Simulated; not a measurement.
# MgAlBr5, a composed functional: a self-consistent calculation at fixed positions

Program: an electronic-structure code (development build), plane waves with its own PAW datasets. The cell is a known structure type with other elements put in, then strained and with its atoms displaced. It was generated, and needn't be a real material.

## Input

Lengths are in Å, energies in eV and positions fractional. Keys for the starting density, mixing and convergence are left out.

```yaml
crystal:
  lattice:
    - [0.061488, 0.004268, 4.549294]
    - [4.914624, -4.009788, 2.334026]
    - [4.71704, 3.848242, -2.207892]
  atoms:
    - { symbol: Mg, position: [0.024599, 0.029074, 0.015021] }
    - { symbol: Al, position: [0.949398, 0.473599, 0.462372] }
    - { symbol: Br, position: [0.044191, 0.740794, 0.73054] }
    - { symbol: Br, position: [0.938215, 0.261056, 0.237102] }
    - { symbol: Br, position: [0.507174, 0.461419, 0.502583] }
    - { symbol: Br, position: [0.725279, 0.77038, 0.200731] }
    - { symbol: Br, position: [0.28095, 0.19265, 0.767321] }
kpoints:
  mp_grid: { grid: [5, 3, 3], shift: [0.0, 0.0, 0.0] }
magnetization:
  spin_polarized: false
scf:
  occupations: { method: tetrahedron }
  lower_state_search: "off"
hamiltonian:
  pseudopotentials: { kind: paw }
  xc:
    exchange: { pbe: { weight: 1.0, kappa: 0.603, mu: 0.1642 } }
    correlation: lyp
basis:
  ecutwfc: 420
```

## Result

- Free energy: -16201.7710 eV per cell, -2314.5387 eV per atom (its zero depends on the PAW datasets)
- Valence electrons: 48
- k-points at the start of the run: 23
- Spin: not polarised

Electrons near each atom are the smooth valence density's integral over a sphere (radii in Å: Mg 1.40, Al 1.40, Br 1.40). The spheres may overlap, only waves up to 11 Å⁻¹ are summed, and the values aren't ionic charges.

| Atom | Electrons |
|---|---|
| Mg 1 | 9.01 |
| Al 2 | 3.21 |
| Br 3 | 6.14 |
| Br 4 | 6.42 |
| Br 5 | 6.40 |
| Br 6 | 6.25 |
| Br 7 | 6.25 |

Long-wave Fourier components of the smooth valence density, as its integral over the cell times exp(-iG·r), in electrons:

| h k l | d, Å | Re | Im |
|---|---|---|---|
| 0 1 0 | 6.192 | 3.22 | -2.82 |
| 0 0 1 | 5.988 | 3.35 | -0.81 |
| 0 1 1 | 4.812 | 13.6 | 0.59 |
| 1 1 0 | 4.155 | 4.37 | -3.03 |
| 1 0 -1 | 4.070 | -0.53 | 0.36 |
| 1 0 0 | 3.941 | 10.9 | -0.20 |
| 1 1 -1 | 3.932 | 10.1 | -2.92 |
| 0 1 -1 | 3.929 | 13.6 | -0.73 |
| 1 2 0 | 3.107 | -4.11 | -5.19 |
| 0 2 0 | 3.096 | -1.53 | -2.14 |
| 1 1 1 | 3.058 | -2.74 | -4.19 |
| 1 -1 -1 | 3.040 | -1.95 | 2.16 |
| 0 2 1 | 3.006 | 5.57 | -4.18 |
| 0 0 2 | 2.994 | -0.62 | -3.35 |

This state isn't known to be the ground state.
